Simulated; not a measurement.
# Y2F, r2SCAN: a self-consistent calculation at fixed positions

Program: an electronic-structure code (development build), plane waves with its own PAW datasets. The cell is a known structure type with other elements put in, at an estimated volume. It was generated, and needn't be a real material.

## Input

Lengths are in Å, energies in eV and positions fractional. Keys for the starting density, mixing and convergence are left out.

```yaml
crystal:
  lattice:
    - [1.842421, 3.191166, 0.0]
    - [-1.842421, 3.191166, 0.0]
    - [-1.842421, 1.063719, 6.395407]
  atoms:
    - { symbol: "Y", position: [0.2639, 0.4722, 0.7917] }
    - { symbol: "Y", position: [0.7361, 0.5278, 0.2083] }
    - { symbol: F, position: [0.0, 0.0, 0.0] }
kpoints:
  mp_grid: { grid: [6, 6, 3], shift: [0.0, 0.5, 0.5] }
magnetization:
  spin_polarized: false
scf:
  occupations: { method: fermi_dirac }
  lower_state_search: "off"
hamiltonian:
  pseudopotentials: { kind: paw }
  xc: r2scan
basis:
  ecutwfc: 500
```

## Result

- Free energy: -8530.6797 eV per cell, -2843.5599 eV per atom (its zero depends on the PAW datasets)
- Energy extrapolated to zero smearing: -8530.6409 eV per cell
- Valence electrons: 29
- k-points at the start of the run: 33
- Spin: not polarised

Electrons near each atom are the smooth valence density's integral over a sphere (radii in Å: Y 1.40, F 0.96). The spheres may overlap, only waves up to 11 Å⁻¹ are summed, and the values aren't ionic charges.

| Atom | Electrons |
|---|---|
| Y 1 | 8.82 |
| Y 2 | 8.82 |
| F 3 | 6.76 |

Long-wave Fourier components of the smooth valence density, as its integral over the cell times exp(-iG·r), in electrons:

| h k l | d, Å | Re | Im |
|---|---|---|---|
| 0 0 1 | 6.395 | 11.2 | 0.00 |
| 0 0 2 | 3.198 | -4.04 | 0.00 |
| 1 0 0 | 3.148 | 4.31 | 0.00 |
| 0 1 1 | 3.148 | 4.31 | 0.00 |
| 1 1 0 | 3.148 | 4.31 | 0.00 |
| 1 0 -1 | 3.028 | -4.85 | 0.00 |
| 0 1 0 | 3.028 | -4.85 | 0.00 |
| 1 1 1 | 3.028 | -4.85 | 0.00 |
| 1 0 1 | 2.657 | 13.4 | 0.00 |
| 0 1 2 | 2.657 | 13.4 | 0.00 |
| 1 1 -1 | 2.657 | 13.4 | 0.00 |
| 0 1 -1 | 2.454 | 1.47 | 0.00 |
| 1 0 -2 | 2.454 | 1.48 | 0.00 |
| 1 1 2 | 2.454 | 1.48 | 0.00 |

This state isn't known to be the ground state.
